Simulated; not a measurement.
# Sn2Ni2Cu4, ωPBEh: a self-consistent calculation at fixed positions

Program: an electronic-structure code (development build), plane waves with its own PAW datasets. The cell is strained, with displaced atoms. It was generated, and needn't be a real material.

## Input

Lengths are in Å, energies in eV and positions fractional. Keys for the starting density, mixing and convergence are left out.

```yaml
crystal:
  lattice:
    - [-3.036434, 5.85112, 3.114477]
    - [2.991232, 0.056519, 2.956237]
    - [3.081504, 2.964971, -0.033752]
  atoms:
    - { symbol: Sn, position: [0.032625, 0.040549, 0.94677] }
    - { symbol: Sn, position: [0.489143, 0.441864, 0.045251] }
    - { symbol: Ni, position: [0.250976, 0.768996, 0.52075] }
    - { symbol: Ni, position: [0.760892, 0.23113, 0.487618] }
    - { symbol: Cu, position: [0.120387, 0.349503, 0.274835] }
    - { symbol: Cu, position: [0.629736, 0.858605, 0.237582] }
    - { symbol: Cu, position: [0.359786, 0.116123, 0.786023] }
    - { symbol: Cu, position: [0.896023, 0.650471, 0.710808] }
kpoints:
  mp_grid: { grid: [2, 3, 3], shift: [0, 0, 0] }
magnetization:
  spin_polarized: false
scf:
  occupations: { method: fermi_dirac, width: 0.019 }
hamiltonian:
  pseudopotentials: { kind: paw }
  xc: wpbeh
basis:
  ecutwfc: 420
```

## Result

The hybrid ran on the mesh above. Its free energy and density were then corrected to a 3×5×5 mesh, by adding the change that a PBE run showed between the two meshes.

- Free energy: -50223.8614 eV per cell, -6277.9827 eV per atom (its zero depends on the PAW datasets)
- Valence electrons: 140
- k-points at the start of the run: 10
- Spin: not polarised

Electrons near each atom are the smooth valence density's integral over a sphere (radii in Å: Sn 1.40, Ni 1.38, Cu 1.40). The spheres may overlap, only waves up to 11 Å⁻¹ are summed, and the values aren't ionic charges.

| Atom | Electrons |
|---|---|
| Sn 1 | 12.67 |
| Sn 2 | 12.50 |
| Ni 3 | 17.91 |
| Ni 4 | 17.71 |
| Cu 5 | 19.04 |
| Cu 6 | 18.78 |
| Cu 7 | 19.04 |
| Cu 8 | 18.79 |

Long-wave Fourier components of the smooth valence density, as the integral over the cell of the density times exp(-iG·r), in electrons:

| h k l | d, Å | Re | Im |
|---|---|---|---|
| 1 0 0 | 6.984 | 4.42 | -5.59 |
| 0 1 1 | 3.648 | -2.08 | -0.68 |
| 1 0 1 | 3.573 | -2.31 | 2.42 |
| 0 1 0 | 3.567 | 7.06 | -3.96 |
| 0 0 1 | 3.509 | -13.2 | 0.58 |
| 2 0 0 | 3.492 | -10.6 | -1.01 |
| 1 1 1 | 3.461 | -15.3 | 1.93 |
| 1 -1 0 | 3.373 | -6.00 | -1.37 |
| 1 -1 -1 | 3.046 | -14.8 | -0.69 |
| 1 1 0 | 3.011 | -15.4 | -3.07 |
| 2 0 1 | 2.930 | -15.0 | -2.61 |
| 1 0 -1 | 2.828 | -14.4 | -10.5 |
| 2 1 1 | 2.744 | 2.49 | -6.85 |
| 2 -1 0 | 2.690 | -7.40 | -0.88 |

This state isn't known to be the ground state. Spin polarisation was switched off, and a magnetic state may lie much lower.
